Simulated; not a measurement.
# ThH2, r2SCAN +U: a self-consistent calculation at fixed positions

Program: an electronic-structure code (development build), plane waves with its own PAW datasets. The cell matches entry 2310939 of the Crystallography Open Database, at 1.045 times its volume per atom.

## Input

Lengths are in Å, energies in eV and positions fractional. Keys for the starting density, mixing and convergence are left out.

```yaml
crystal:
  lattice:
    - [-2.080584, 2.080584, 2.552521]
    - [2.080584, -2.080584, 2.552521]
    - [2.080584, 2.080584, -2.552521]
  atoms:
    - { symbol: Th, position: [0.0, 0.0, 0.0] }
    - { symbol: H, position: [0.75, 0.25, 0.5] }
    - { symbol: H, position: [0.25, 0.75, 0.5] }
kpoints:
  mp_grid: { grid: [6, 6, 6], shift: [0.0, 0.0, 0.0] }
magnetization:
  spin_polarized: false
scf:
  occupations: { method: fermi_dirac, width: 0.0703 }
  lower_state_search: "off"
hamiltonian:
  pseudopotentials: { kind: paw }
  xc: r2scan
  hubbard:
    projectors: all-electron-ortho-atomic
    sites: [{ species: Th, l: f, u_eff: 6.82 }]
basis:
  ecutwfc: 500
```

## Result

- Free energy: -13277.0857 eV per cell, -4425.6952 eV per atom (its zero depends on the PAW datasets)
- Energy extrapolated to zero smearing: -13277.0793 eV per cell
- Valence electrons: 14
- k-points at the start of the run: 30
- Spin: not polarised

Electrons near each atom are the smooth valence density's integral over a sphere (radii in Å: Th 1.40, H 0.66). The spheres may overlap, only waves up to 11 Å⁻¹ are summed, and the values aren't ionic charges.

| Atom | Electrons |
|---|---|
| Th 1 | 8.40 |
| H 2 | 0.68 |
| H 3 | 0.68 |

Eigenvalues of the Hubbard occupation matrices (for one spin):

- Th 1 5f: 0.00 0.00 0.00 0.01 0.01 0.02 0.03

Long-wave Fourier components of the smooth valence density, as its integral over the cell times exp(-iG·r), in electrons:

| h k l | d, Å | Re | Im |
|---|---|---|---|
| 0 1 0 | 3.225 | 4.20 | 0.00 |
| 0 1 -1 | 3.225 | 4.20 | 0.00 |
| 1 0 0 | 3.225 | 4.20 | 0.00 |
| 1 0 -1 | 3.225 | 4.20 | 0.00 |
| 0 0 1 | 2.942 | 2.16 | 0.00 |
| 1 -1 0 | 2.942 | 2.16 | 0.00 |
| 1 1 -1 | 2.553 | 1.28 | 0.00 |
| 1 -1 1 | 2.081 | 2.20 | 0.00 |
| 1 -1 -1 | 2.081 | 2.20 | 0.00 |
| 0 2 -1 | 1.928 | 1.75 | 0.00 |
| 1 1 0 | 1.928 | 1.75 | 0.00 |
| 1 1 -2 | 1.928 | 1.75 | 0.00 |
| 2 0 -1 | 1.928 | 1.75 | 0.00 |
| 0 1 1 | 1.748 | 0.35 | 0.00 |

This state isn't known to be the ground state.
